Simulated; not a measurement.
# TaGa2Al2, PBEsol: a self-consistent calculation at fixed positions

Program: an electronic-structure code (development build), plane waves with its own PAW datasets. The cell is a known structure type with other elements put in, then strained and with its atoms displaced. It was generated, and needn't be a real material.

## Input

Lengths are in Å, energies in eV and positions fractional. Keys for the starting density, mixing and convergence are left out.

```yaml
crystal:
  lattice:
    - [1.916835, 3.331166, -0.00206]
    - [-1.929959, 3.338743, -0.025357]
    - [0.04047, -0.027496, 6.630032]
  atoms:
    - { symbol: Ta, position: [0.057191, 0.977246, 0.030189] }
    - { symbol: Ga, position: [0.356424, 0.35891, 0.253812] }
    - { symbol: Ga, position: [0.680258, 0.694054, 0.737456] }
    - { symbol: Al, position: [0.295352, 0.427425, 0.617168] }
    - { symbol: Al, position: [0.690947, 0.735723, 0.35437] }
kpoints:
  mp_grid: { grid: [5, 5, 3], shift: [0.5, 0.5, 0.5] }
magnetization:
  spin_polarized: false
scf:
  occupations: { method: gaussian, width: 0.0101 }
  lower_state_search: "off"
hamiltonian:
  pseudopotentials: { kind: paw }
  xc: pbesol
basis:
  ecutwfc: 420
```

## Result

- Free energy: -18339.5511 eV per cell, -3667.9102 eV per atom (its zero depends on the PAW datasets)
- Energy extrapolated to zero smearing: -18339.5508 eV per cell
- Valence electrons: 45
- k-points at the start of the run: 38
- Spin: not polarised

Electrons near each atom are the smooth valence density's integral over a sphere (radii in Å: Ta 1.40, Ga 1.40, Al 1.40). The spheres may overlap, only waves up to 11 Å⁻¹ are summed, and the values aren't ionic charges.

| Atom | Electrons |
|---|---|
| Ta 1 | 10.96 |
| Ga 2 | 12.88 |
| Ga 3 | 12.55 |
| Al 4 | 2.49 |
| Al 5 | 2.56 |

Long-wave Fourier components of the smooth valence density, as its integral over the cell times exp(-iG·r), in electrons:

| h k l | d, Å | Re | Im |
|---|---|---|---|
| 0 0 1 | 6.630 | 6.75 | -2.39 |
| 0 1 0 | 3.338 | -2.94 | 3.07 |
| 1 1 0 | 3.335 | -2.56 | 1.44 |
| 1 0 0 | 3.327 | -3.70 | -1.44 |
| 0 0 2 | 3.315 | -12.6 | -3.80 |
| 0 1 -1 | 2.999 | 21.9 | -0.79 |
| 1 1 -1 | 2.989 | -7.49 | 4.02 |
| 1 0 1 | 2.981 | -8.56 | -1.95 |
| 1 1 1 | 2.969 | 21.6 | -6.55 |
| 1 0 -1 | 2.966 | 21.5 | -3.35 |
| 0 1 1 | 2.964 | -7.85 | 1.41 |
| 0 1 -2 | 2.369 | 10.1 | 0.80 |
| 1 1 -2 | 2.361 | 12.9 | -2.11 |
| 1 0 2 | 2.356 | 12.8 | -3.72 |

This state isn't known to be the ground state.
